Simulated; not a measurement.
# Pt6B2Pr2, PBE: a self-consistent calculation at fixed positions

Program: an electronic-structure code (development build), plane waves with its own PAW datasets. The cell is a slab in vacuum. It was generated, and needn't be a real material.

## Input

Lengths are in Å, energies in eV and positions fractional. Keys for the starting density, mixing and convergence are left out.

```yaml
crystal:
  lattice:
    - [6.399674, 0.0, 0.0]
    - [-0.033291, 3.950138, 0.0]
    - [0.0, 0.0, 13.355202]
  atoms:
    - { symbol: Pt, position: [0.608524, 0.014906, 0.082523] }
    - { symbol: Pt, position: [0.022382, 0.028699, 0.312931] }
    - { symbol: Pt, position: [0.836844, 0.474549, 0.188202] }
    - { symbol: Pt, position: [0.202929, 0.541606, 0.428461] }
    - { symbol: B, position: [0.733716, 0.467737, 0.03754] }
    - { symbol: B, position: [0.110946, 0.540919, 0.266907] }
    - { symbol: Pr, position: [0.107513, 0.032678, 0.081115] }
    - { symbol: Pr, position: [0.519703, 0.038478, 0.319952] }
    - { symbol: Pt, position: [0.391077, 0.526199, 0.172657] }
    - { symbol: Pt, position: [0.74496, 0.555994, 0.412031] }
kpoints:
  mp_grid: { grid: [3, 5, 1], shift: [0.0, 0.0, 0.0] }
magnetization:
  spin_polarized: false
scf:
  occupations: { method: fermi_dirac }
  lower_state_search: "off"
hamiltonian:
  pseudopotentials: { kind: paw }
  xc: pbe
basis:
  ecutwfc: 420
```

## Result

- Free energy: -89320.0276 eV per cell, -8932.0028 eV per atom (its zero depends on the PAW datasets)
- Energy extrapolated to zero smearing: -89319.5585 eV per cell
- Valence electrons: 140
- k-points at the start of the run: 8
- Spin: not polarised

Electrons near each atom are the smooth valence density's integral over a sphere (radii in Å: Pt 1.40, B 1.15, Pr 1.40). The spheres may overlap, only waves up to 11 Å⁻¹ are summed, and the values aren't ionic charges.

| Atom | Electrons |
|---|---|
| Pt 1 | 17.13 |
| Pt 2 | 17.16 |
| Pt 3 | 17.29 |
| Pt 4 | 16.83 |
| B 5 | 2.74 |
| B 6 | 3.18 |
| Pr 7 | 10.44 |
| Pr 8 | 10.54 |
| Pt 9 | 17.18 |
| Pt 10 | 16.87 |

Long-wave Fourier components of the smooth valence density, as its integral over the cell times exp(-iG·r), in electrons:

| h k l | d, Å | Re | Im |
|---|---|---|---|
| 0 0 1 | 13.355 | 0.55 | -94.0 |
| 0 0 2 | 6.678 | -7.99 | -1.54 |
| 1 0 0 | 6.399 | 2.73 | 7.90 |
| 1 0 1 | 5.771 | -7.06 | 3.22 |
| 1 0 -1 | 5.771 | -17.2 | 10.0 |
| 1 0 2 | 4.620 | -1.27 | 14.5 |
| 1 0 -2 | 4.620 | -8.98 | -14.2 |
| 0 0 3 | 4.452 | -4.83 | -35.3 |
| 0 1 0 | 3.950 | -13.9 | 1.13 |
| 0 1 1 | 3.788 | 17.8 | 1.16 |
| 0 1 -1 | 3.788 | 19.7 | -16.7 |
| 1 0 3 | 3.655 | 11.2 | 8.82 |
| 1 0 -3 | 3.655 | 4.39 | -4.70 |
| 0 1 2 | 3.400 | -5.47 | 1.23 |

This state isn't known to be the ground state.
